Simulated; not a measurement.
# Al2Au, PBE: a self-consistent calculation at fixed positions

Program: an electronic-structure code (development build), plane waves with its own PAW datasets. The cell is a known structure type with other elements put in, then strained and with its atoms displaced. It was generated, and needn't be a real material.

## Input

Lengths are in Å, energies in eV and positions fractional. Keys for the starting density, mixing and convergence are left out.

```yaml
crystal:
  lattice:
    - [0.017762, 3.097416, -0.051869]
    - [3.057787, 0.017762, -0.033072]
    - [1.595894, 1.648741, -5.561282]
  atoms:
    - { symbol: Al, position: [0.331338, 0.322409, 0.313027] }
    - { symbol: Al, position: [0.729553, 0.720399, 0.683252] }
    - { symbol: Au, position: [0.965425, 0.899837, 0.020707] }
kpoints:
  mp_grid: { grid: [6, 6, 3], shift: [0.0, 0.5, 0.5] }
magnetization:
  spin_polarized: false
scf:
  occupations: { method: fermi_dirac }
  lower_state_search: "off"
hamiltonian:
  pseudopotentials: { kind: paw }
  xc: pbe
basis:
  ecutwfc: 420
```

## Result

- Free energy: -14224.5797 eV per cell, -4741.5266 eV per atom (its zero depends on the PAW datasets)
- Energy extrapolated to zero smearing: -14224.5589 eV per cell
- Valence electrons: 25
- k-points at the start of the run: 54
- Spin: not polarised

Electrons near each atom are the smooth valence density's integral over a sphere (radii in Å: Al 1.40, Au 1.40). The spheres may overlap, only waves up to 11 Å⁻¹ are summed, and the values aren't ionic charges.

| Atom | Electrons |
|---|---|
| Al 1 | 2.13 |
| Al 2 | 2.03 |
| Au 3 | 18.03 |

Long-wave Fourier components of the smooth valence density, as its integral over the cell times exp(-iG·r), in electrons:

| h k l | d, Å | Re | Im |
|---|---|---|---|
| 0 0 1 | 5.516 | 14.7 | -2.13 |
| 1 0 1 | 3.007 | 11.0 | 1.18 |
| 0 1 1 | 2.962 | 9.47 | 5.68 |
| 1 0 0 | 2.955 | 11.1 | 2.56 |
| 0 1 0 | 2.930 | 9.02 | 6.82 |
| 0 0 2 | 2.758 | 10.1 | -2.80 |
| 1 0 2 | 2.408 | 9.31 | -0.40 |
| 0 1 2 | 2.376 | 8.51 | 3.29 |
| 1 0 -1 | 2.331 | 8.25 | 3.02 |
| 0 1 -1 | 2.327 | 6.31 | 6.07 |
| 1 1 1 | 2.187 | 5.91 | 5.36 |
| 1 -1 0 | 2.163 | 7.12 | -3.17 |
| 1 1 2 | 2.061 | 6.09 | 4.05 |
| 1 -1 1 | 2.020 | 6.17 | -3.66 |

This state isn't known to be the ground state.
